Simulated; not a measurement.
# NdF3Rb, PBE: a self-consistent calculation at fixed positions

Program: an electronic-structure code (development build), plane waves with its own PAW datasets. The cell is a known structure type with other elements put in, at an estimated volume. It was generated, and needn't be a real material.

## Input

Lengths are in Å, energies in eV and positions fractional. Keys for the starting density, mixing and convergence are left out.

```yaml
crystal:
  lattice:
    - [4.96494826, 0.0, 0.0]
    - [0.0, 4.96494826, 0.0]
    - [0.0, 0.0, 4.96494826]
  atoms:
    - { symbol: Nd, position: [0.0, 0.0, 0.0], spin: 4.0 }
    - { symbol: F, position: [0.5, 0.0, 0.0] }
    - { symbol: F, position: [0.0, 0.5, 0.0] }
    - { symbol: F, position: [0.0, 0.0, 0.5] }
    - { symbol: Rb, position: [0.5, 0.5, 0.5] }
kpoints:
  mp_grid: { grid: [4, 4, 4], shift: [0.0, 0.0, 0.0] }
magnetization:
  spin_polarized: true
scf:
  occupations: { method: fermi_dirac, width: 0.0251 }
hamiltonian:
  pseudopotentials: { kind: paw }
  xc: pbe
basis:
  ecutwfc: 420
```

## Result

- Free energy: -13031.0491 eV per cell, -2606.2098 eV per atom (its zero depends on the PAW datasets)
- Energy extrapolated to zero smearing: -13031.0412 eV per cell
- Valence electrons: 44
- k-points at the start of the run: 36 (the crystal's symmetry wasn't imposed)
- Spin: collinear
- Total spin moment of the cell: about 3.8 μB

Electrons near each atom are the smooth valence density's integral over a sphere (radii in Å: Nd 1.40, F 0.96, Rb 1.40). The spheres may overlap, only waves up to 11 Å⁻¹ are summed, and the values aren't ionic charges. The spin moments are the program's own, from other spheres that don't overlap.

| Atom | Electrons | Spin moment, μB |
|---|---|---|
| Nd 1 | 11.55 | 3.50 |
| F 2 | 6.68 | 0.00 |
| F 3 | 6.68 | 0.00 |
| F 4 | 6.68 | 0.00 |
| Rb 5 | 7.43 | 0.01 |

Long-wave Fourier components of the smooth valence density, as its integral over the cell times exp(-iG·r), in electrons:

| h k l | d, Å | Re | Im |
|---|---|---|---|
| 0 0 1 | 4.965 | 10.3 | 0.00 |
| 0 1 0 | 4.965 | 10.3 | 0.00 |
| 1 0 0 | 4.965 | 10.3 | 0.00 |
| 0 1 1 | 3.511 | 6.91 | 0.00 |
| 0 1 -1 | 3.511 | 6.92 | 0.00 |
| 1 0 1 | 3.511 | 6.91 | 0.00 |
| 1 0 -1 | 3.511 | 6.92 | 0.00 |
| 1 1 0 | 3.511 | 6.91 | 0.00 |
| 1 -1 0 | 3.511 | 6.92 | 0.00 |
| 1 1 1 | 2.866 | -13.7 | 0.00 |
| 1 1 -1 | 2.866 | -13.7 | 0.00 |
| 1 -1 1 | 2.866 | -13.7 | 0.00 |
| 1 -1 -1 | 2.866 | -13.7 | 0.00 |
| 0 0 2 | 2.482 | 23.1 | 0.00 |

This state isn't known to be the ground state. An open f shell has many self-consistent states, and a run often ends in a higher one.
